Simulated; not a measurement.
# NW3, a composed functional: a self-consistent calculation at fixed positions

Program: an electronic-structure code (development build), plane waves with its own PAW datasets. The cell is a known structure type with other elements put in, at an estimated volume. It was generated, and needn't be a real material.

## Input

Lengths are in Å, energies in eV and positions fractional. Keys for the starting density, mixing and convergence are left out.

```yaml
crystal:
  lattice:
    - [3.765796, 0.0, 0.0]
    - [0.0, 3.765796, 0.0]
    - [0.0, 0.0, 3.765796]
  atoms:
    - { symbol: "N", position: [0.0, 0.0, 0.0] }
    - { symbol: W, position: [0.0, 0.5, 0.5] }
    - { symbol: W, position: [0.5, 0.0, 0.5] }
    - { symbol: W, position: [0.5, 0.5, 0.0] }
kpoints:
  mp_grid: { grid: [5, 5, 5], shift: [0.0, 0.0, 0.0] }
magnetization:
  spin_polarized: false
scf:
  occupations: { method: fermi_dirac }
  lower_state_search: "off"
hamiltonian:
  pseudopotentials: { kind: paw }
  xc: { exchange: r2scan, correlation: pbe }
basis:
  ecutwfc: 500
```

## Result

- Free energy: -31564.1265 eV per cell, -7891.0316 eV per atom (its zero depends on the PAW datasets)
- Energy extrapolated to zero smearing: -31564.0821 eV per cell
- Valence electrons: 47
- k-points at the start of the run: 10
- Spin: not polarised

Electrons near each atom are the smooth valence density's integral over a sphere (radii in Å: N 1.02, W 1.40). The spheres may overlap, only waves up to 11 Å⁻¹ are summed, and the values aren't ionic charges.

| Atom | Electrons |
|---|---|
| N 1 | 4.56 |
| W 2 | 12.87 |
| W 3 | 12.87 |
| W 4 | 12.87 |

Long-wave Fourier components of the smooth valence density, as its integral over the cell times exp(-iG·r), in electrons:

| h k l | d, Å | Re | Im |
|---|---|---|---|
| 0 0 1 | 3.766 | -5.39 | 0.00 |
| 0 1 0 | 3.766 | -5.39 | 0.00 |
| 1 0 0 | 3.766 | -5.39 | 0.00 |
| 0 1 1 | 2.663 | -3.31 | 0.00 |
| 0 1 -1 | 2.663 | -3.31 | 0.00 |
| 1 0 1 | 2.663 | -3.31 | 0.00 |
| 1 0 -1 | 2.663 | -3.31 | 0.00 |
| 1 1 0 | 2.663 | -3.31 | 0.00 |
| 1 -1 0 | 2.663 | -3.31 | 0.00 |
| 1 1 1 | 2.174 | 16.1 | 0.00 |
| 1 1 -1 | 2.174 | 16.1 | 0.00 |
| 1 -1 1 | 2.174 | 16.1 | 0.00 |
| 1 -1 -1 | 2.174 | 16.1 | 0.00 |
| 0 0 2 | 1.883 | 12.1 | 0.00 |

This state isn't known to be the ground state.
